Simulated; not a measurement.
# TiSi2, r2SCANh: a self-consistent calculation at fixed positions

Program: an electronic-structure code (development build), plane waves with its own PAW datasets. The cell is a known structure type with other elements put in, then strained and with its atoms displaced. It was generated, and needn't be a real material.

## Input

Lengths are in Å, energies in eV and positions fractional. Keys for the starting density, mixing and convergence are left out.

```yaml
crystal:
  lattice:
    - [-0.074656, 3.192115, 0.022972]
    - [3.104981, -0.074656, 0.083293]
    - [1.412991, 1.53055, -3.933354]
  atoms:
    - { symbol: Ti, position: [0.054438, 0.012416, 0.996355], spin: 1.0 }
    - { symbol: Si, position: [0.321954, 0.342925, 0.352901], spin: 0.0 }
    - { symbol: Si, position: [0.675346, 0.678808, 0.644943], spin: 0.0 }
kpoints:
  mp_grid: { grid: [4, 4, 3], shift: [0, 0, 0] }
magnetization:
  spin_polarized: true
scf:
  occupations: { method: fermi_dirac }
hamiltonian:
  pseudopotentials: { kind: paw }
  xc: r2scanh
basis:
  ecutwfc: 500
```

## Result

The hybrid ran on the mesh above. Its free energy and density were then corrected to a 6×6×5 mesh, by adding the change that an r2SCAN run showed between the two meshes.

- Free energy: -3782.3654 eV per cell, -1260.7885 eV per atom (its zero depends on the PAW datasets)
- Valence electrons: 20
- k-points at the start of the run: 26
- Spin: collinear
- Total spin moment of the cell: about 0.2 μB

Electrons near each atom are the smooth valence density's integral over a sphere (radii in Å: Ti 1.40, Si 1.40). The spheres may overlap, only waves up to 11 Å⁻¹ are summed, and the values aren't ionic charges. The spin moments are the program's own, from other spheres that don't overlap.

| Atom | Electrons | Spin moment, μB |
|---|---|---|
| Ti 1 | 11.36 | 0.10 |
| Si 2 | 3.81 | 0.03 |
| Si 3 | 3.80 | 0.03 |

Long-wave Fourier components of the smooth valence density, as its integral over the cell times exp(-iG·r), in electrons:

| h k l | d, Å | Re | Im |
|---|---|---|---|
| 0 0 1 | 3.982 | 6.46 | 0.19 |
| 1 0 0 | 2.977 | 5.95 | -2.50 |
| 1 0 1 | 2.944 | 5.97 | -2.32 |
| 0 1 0 | 2.941 | 6.20 | -0.50 |
| 0 1 1 | 2.838 | 6.30 | -0.35 |
| 1 -1 0 | 2.278 | 5.94 | -1.39 |
| 1 1 1 | 2.171 | 5.16 | -2.02 |
| 0 1 -1 | 2.071 | 5.05 | -0.51 |
| 1 0 -1 | 2.057 | 4.68 | -1.73 |
| 1 0 2 | 2.024 | 4.60 | -1.38 |
| 1 -1 1 | 2.001 | 4.55 | -1.12 |
| 0 0 2 | 1.991 | 4.64 | 0.21 |
| 0 1 2 | 1.965 | 4.50 | -0.14 |
| 1 -1 -1 | 1.954 | 4.40 | -1.26 |

This state isn't known to be the ground state.
